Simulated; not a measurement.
# B2Os3Y, r2SCAN: a self-consistent calculation at fixed positions

Program: an electronic-structure code (development build), plane waves with its own PAW datasets. The cell is a known structure type with other elements put in, at an estimated volume. It was generated, and needn't be a real material.

## Input

Lengths are in Å, energies in eV and positions fractional. Keys for the starting density, mixing and convergence are left out.

```yaml
crystal:
  lattice:
    - [5.469115, 0.0, 0.0]
    - [-2.734558, 4.736394, 0.0]
    - [0.0, 0.0, 3.071928]
  atoms:
    - { symbol: B, position: [0.3333, 0.6667, 0.0] }
    - { symbol: B, position: [0.6666, 0.3333, 0.0] }
    - { symbol: Os, position: [0.5, 0.0, 0.5] }
    - { symbol: Os, position: [0.5, 0.5, 0.5] }
    - { symbol: Os, position: [0.0, 0.5, 0.5] }
    - { symbol: "Y", position: [0.0, 0.0, 0.0] }
kpoints:
  mp_grid: { grid: [4, 4, 6], shift: [0.0, 0.0, 0.0] }
magnetization:
  spin_polarized: false
scf:
  occupations: { method: gaussian, width: 0.1393 }
  lower_state_search: "off"
hamiltonian:
  pseudopotentials: { kind: paw }
  xc: r2scan
basis:
  ecutwfc: 500
```

## Result

- Free energy: -38367.8945 eV per cell, -6394.6491 eV per atom (its zero depends on the PAW datasets)
- Energy extrapolated to zero smearing: -38367.8632 eV per cell
- Valence electrons: 65
- k-points at the start of the run: 28
- Spin: not polarised

Electrons near each atom are the smooth valence density's integral over a sphere (radii in Å: B 1.15, Os 1.40, Y 1.40). The spheres may overlap, only waves up to 11 Å⁻¹ are summed, and the values aren't ionic charges.

| Atom | Electrons |
|---|---|
| B 1 | 3.31 |
| B 2 | 3.31 |
| Os 3 | 15.25 |
| Os 4 | 15.25 |
| Os 5 | 15.25 |
| Y 6 | 8.98 |

Long-wave Fourier components of the smooth valence density, as its integral over the cell times exp(-iG·r), in electrons:

| h k l | d, Å | Re | Im |
|---|---|---|---|
| 0 1 0 | 4.736 | -6.92 | 0.00 |
| 1 -1 0 | 4.736 | -6.92 | 0.00 |
| 1 0 0 | 4.736 | -6.92 | 0.00 |
| 0 0 1 | 3.072 | -19.7 | 0.00 |
| 1 1 0 | 2.735 | -1.42 | 0.00 |
| 1 -2 0 | 2.735 | -1.42 | 0.00 |
| 2 -1 0 | 2.735 | -1.42 | 0.00 |
| 0 1 1 | 2.577 | 10.9 | 0.00 |
| 0 1 -1 | 2.577 | 10.9 | 0.00 |
| 1 -1 1 | 2.577 | 10.9 | 0.00 |
| 1 -1 -1 | 2.577 | 10.9 | 0.00 |
| 1 0 1 | 2.577 | 10.9 | 0.00 |
| 1 0 -1 | 2.577 | 10.9 | 0.00 |
| 0 2 0 | 2.368 | 23.1 | 0.00 |

This state isn't known to be the ground state.
